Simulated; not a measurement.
# Re4, a composed functional: a self-consistent calculation at fixed positions

Program: an electronic-structure code (development build), plane waves with its own PAW datasets. The cell is disordered. It was generated, and needn't be a real material.

## Input

Lengths are in Å, energies in eV and positions fractional. Keys for the starting density, mixing and convergence are left out.

```yaml
crystal:
  lattice:
    - [4.99278, -0.393978, 0.028076]
    - [0.551733, 3.351177, -0.314023]
    - [0.851034, -0.252091, 3.942715]
  atoms:
    - { symbol: Re, position: [0.670034, 0.010524, 0.970085] }
    - { symbol: Re, position: [0.019934, 0.026041, 0.404932] }
    - { symbol: Re, position: [0.470339, 0.603377, 0.443361] }
    - { symbol: Re, position: [0.078582, 0.462262, 0.925752] }
kpoints:
  mp_grid: { grid: [4, 5, 5], shift: [0.0, 0.0, 0.5] }
magnetization:
  spin_polarized: false
scf:
  occupations: { method: fermi_dirac }
  lower_state_search: "off"
hamiltonian:
  pseudopotentials: { kind: paw }
  xc: { exchange: r2scan, correlation: pbe }
basis:
  ecutwfc: 500
```

## Result

- Free energy: -43511.3805 eV per cell, -10877.8451 eV per atom (its zero depends on the PAW datasets)
- Energy extrapolated to zero smearing: -43511.3226 eV per cell
- Valence electrons: 60
- k-points at the start of the run: 51
- Spin: not polarised

Electrons near each atom are the smooth valence density's integral over a sphere (radii in Å: Re 1.40). The spheres may overlap, only waves up to 11 Å⁻¹ are summed, and the values aren't ionic charges.

| Atom | Electrons |
|---|---|
| Re 1 | 13.89 |
| Re 2 | 13.98 |
| Re 3 | 13.73 |
| Re 4 | 14.00 |

Long-wave Fourier components of the smooth valence density, as its integral over the cell times exp(-iG·r), in electrons:

| h k l | d, Å | Re | Im |
|---|---|---|---|
| 1 0 0 | 4.854 | 4.82 | 1.10 |
| 0 0 1 | 3.904 | 1.15 | -2.86 |
| 1 0 1 | 3.460 | 3.11 | 7.69 |
| 0 1 0 | 3.366 | 2.00 | 1.33 |
| 1 1 0 | 2.925 | 3.76 | 3.43 |
| 1 0 -1 | 2.746 | 3.76 | 4.70 |
| 0 1 -1 | 2.745 | -1.46 | -1.32 |
| 1 -1 0 | 2.631 | 2.69 | 16.2 |
| 1 -1 1 | 2.466 | -18.2 | -3.40 |
| 2 0 0 | 2.427 | 12.0 | -9.78 |
| 0 1 1 | 2.390 | 1.62 | -7.61 |
| 1 1 1 | 2.362 | -21.1 | 2.37 |
| 1 1 -1 | 2.320 | -13.5 | 18.3 |
| 2 0 1 | 2.317 | -7.00 | -14.3 |

This state isn't known to be the ground state.
